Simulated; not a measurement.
# Pd5La, r2SCANh: a self-consistent calculation at fixed positions

Program: an electronic-structure code (development build), plane waves with its own PAW datasets. The cell is strained, with displaced atoms. It was generated, and needn't be a real material.

## Input

Lengths are in Å, energies in eV and positions fractional. Keys for the starting density, mixing and convergence are left out.

```yaml
crystal:
  lattice:
    - [2.674662, 4.609622, 0.058862]
    - [-2.711244, 4.630742, 0.017431]
    - [0.034638, 0.036826, 4.526281]
  atoms:
    - { symbol: Pd, position: [0.306831, 0.388914, 0.039355], spin: -1.0 }
    - { symbol: Pd, position: [0.708403, 0.590379, 0.988849], spin: 1.0 }
    - { symbol: Pd, position: [0.476633, 0.457002, 0.500069], spin: 1.0 }
    - { symbol: Pd, position: [0.520108, 0.001172, 0.513778], spin: -1.0 }
    - { symbol: Pd, position: [0.039534, 0.507874, 0.48131], spin: -1.0 }
    - { symbol: La, position: [0.027217, 0.990769, 0.04807], spin: 0.0 }
kpoints:
  mp_grid: { grid: [2, 2, 2], shift: [0, 0, 0] }
magnetization:
  spin_polarized: true
scf:
  occupations: { method: fermi_dirac }
hamiltonian:
  pseudopotentials: { kind: paw }
  xc: r2scanh
basis:
  ecutwfc: 500
```

## Result

The hybrid ran on the mesh above. Its free energy and density were then corrected to a 4×4×4 mesh, by adding the change that an r2SCAN run showed between the two meshes.

- Free energy: -41191.9783 eV per cell, -6865.3297 eV per atom (its zero depends on the PAW datasets)
- Valence electrons: 101
- k-points at the start of the run: 8
- Spin: collinear
- Total spin moment of the cell: about -0.3 μB

Electrons near each atom are the smooth valence density's integral over a sphere (radii in Å: Pd 1.40, La 1.40). The spheres may overlap, only waves up to 11 Å⁻¹ are summed, and the values aren't ionic charges. The spin moments are the program's own, from other spheres that don't overlap.

| Atom | Electrons | Spin moment, μB |
|---|---|---|
| Pd 1 | 17.70 | 0.00 |
| Pd 2 | 17.36 | 0.00 |
| Pd 3 | 17.82 | -0.08 |
| Pd 4 | 17.43 | -0.11 |
| Pd 5 | 17.76 | -0.08 |
| La 6 | 8.14 | 0.00 |

Long-wave Fourier components of the smooth valence density, as the integral over the cell of the density times exp(-iG·r), in electrons:

| h k l | d, Å | Re | Im |
|---|---|---|---|
| 0 1 0 | 4.669 | -31.6 | -4.49 |
| 1 0 0 | 4.636 | -17.5 | -4.63 |
| 1 1 0 | 4.620 | -18.2 | 11.4 |
| 0 0 1 | 4.525 | -8.67 | -5.03 |
| 1 0 1 | 3.274 | 5.09 | 0.28 |
| 1 1 1 | 3.260 | 13.1 | -11.5 |
| 0 1 -1 | 3.258 | -1.32 | -0.79 |
| 0 1 1 | 3.241 | -5.83 | 4.73 |
| 1 1 -1 | 3.206 | 5.31 | -10.9 |
| 1 0 -1 | 3.204 | 13.7 | 6.16 |
| 1 -1 0 | 2.693 | 9.56 | -0.58 |
| 1 2 0 | 2.683 | 11.5 | -7.55 |
| 2 1 0 | 2.664 | 16.3 | -4.38 |
| 0 2 0 | 2.334 | 33.6 | 4.59 |

This state isn't known to be the ground state. The atoms' spin moments are those before the correction to the finer mesh.
